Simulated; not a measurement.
# Li2Nb4N8, r2SCAN: a self-consistent calculation at fixed positions

Program: an electronic-structure code (development build), plane waves with its own PAW datasets. The cell is a known structure type with other elements put in, then strained and with its atoms displaced. It was generated, and needn't be a real material.

## Input

Lengths are in Å, energies in eV and positions fractional. Keys for the starting density, mixing and convergence are left out.

```yaml
crystal:
  lattice:
    - [0.139465, 4.305077, 4.233734]
    - [4.530951, -0.096325, 4.469524]
    - [4.287082, 4.296999, 0.147543]
  atoms:
    - { symbol: Li, position: [0.995499, 0.007555, 0.000112] }
    - { symbol: Li, position: [0.253888, 0.252907, 0.246326] }
    - { symbol: Nb, position: [0.62879, 0.620146, 0.630998] }
    - { symbol: Nb, position: [0.129871, 0.625742, 0.620055] }
    - { symbol: Nb, position: [0.62447, 0.623901, 0.120226] }
    - { symbol: Nb, position: [0.631494, 0.125319, 0.629957] }
    - { symbol: "N", position: [0.388067, 0.390836, 0.386133] }
    - { symbol: "N", position: [0.41153, 0.864246, 0.858916] }
    - { symbol: "N", position: [0.389804, 0.39315, 0.836221] }
    - { symbol: "N", position: [0.849184, 0.428788, 0.862785] }
    - { symbol: "N", position: [0.837901, 0.39338, 0.387635] }
    - { symbol: "N", position: [0.855392, 0.856576, 0.863176] }
    - { symbol: "N", position: [0.390114, 0.829147, 0.392857] }
    - { symbol: "N", position: [0.858797, 0.85508, 0.41959] }
kpoints:
  mp_grid: { grid: [4, 4, 4], shift: [0.5, 0.0, 0.0] }
magnetization:
  spin_polarized: false
scf:
  occupations: { method: fermi_dirac }
  lower_state_search: "off"
hamiltonian:
  pseudopotentials: { kind: paw }
  xc: r2scan
basis:
  ecutwfc: 500
```

## Result

- Free energy: -21752.3236 eV per cell, -1553.7374 eV per atom (its zero depends on the PAW datasets)
- Energy extrapolated to zero smearing: -21752.1980 eV per cell
- Valence electrons: 98
- k-points at the start of the run: 32
- Spin: not polarised

Electrons near each atom are the smooth valence density's integral over a sphere (radii in Å: Li 1.40, Nb 1.40, N 1.02). The spheres may overlap, only waves up to 11 Å⁻¹ are summed, and the values aren't ionic charges.

| Atom | Electrons |
|---|---|
| Li 1 | 3.11 |
| Li 2 | 3.23 |
| Nb 3 | 12.17 |
| Nb 4 | 12.16 |
| Nb 5 | 12.25 |
| Nb 6 | 11.85 |
| N 7 | 5.02 |
| N 8 | 4.99 |
| N 9 | 5.03 |
| N 10 | 5.13 |
| N 11 | 5.00 |
| N 12 | 5.08 |
| N 13 | 5.03 |
| N 14 | 5.02 |

Long-wave Fourier components of the smooth valence density, as its integral over the cell times exp(-iG·r), in electrons:

| h k l | d, Å | Re | Im |
|---|---|---|---|
| 0 1 0 | 5.211 | -16.0 | 15.4 |
| 1 1 1 | 5.061 | -14.4 | -14.5 |
| 1 0 0 | 4.843 | -14.7 | 15.0 |
| 0 0 1 | 4.832 | -13.9 | 14.9 |
| 1 0 1 | 4.348 | -1.87 | 0.00 |
| 0 1 1 | 4.325 | -0.31 | -0.12 |
| 1 1 0 | 4.265 | 0.41 | -0.13 |
| 1 2 1 | 3.181 | 5.08 | 0.31 |
| 1 -1 0 | 3.102 | 4.99 | -0.31 |
| 0 1 -1 | 3.074 | 4.95 | -0.29 |
| 1 1 2 | 3.032 | 4.59 | -0.82 |
| 2 1 1 | 3.016 | 4.61 | -0.06 |
| 1 0 -1 | 2.911 | 4.55 | 0.98 |
| 0 2 1 | 2.695 | 10.0 | 9.33 |

This state isn't known to be the ground state.
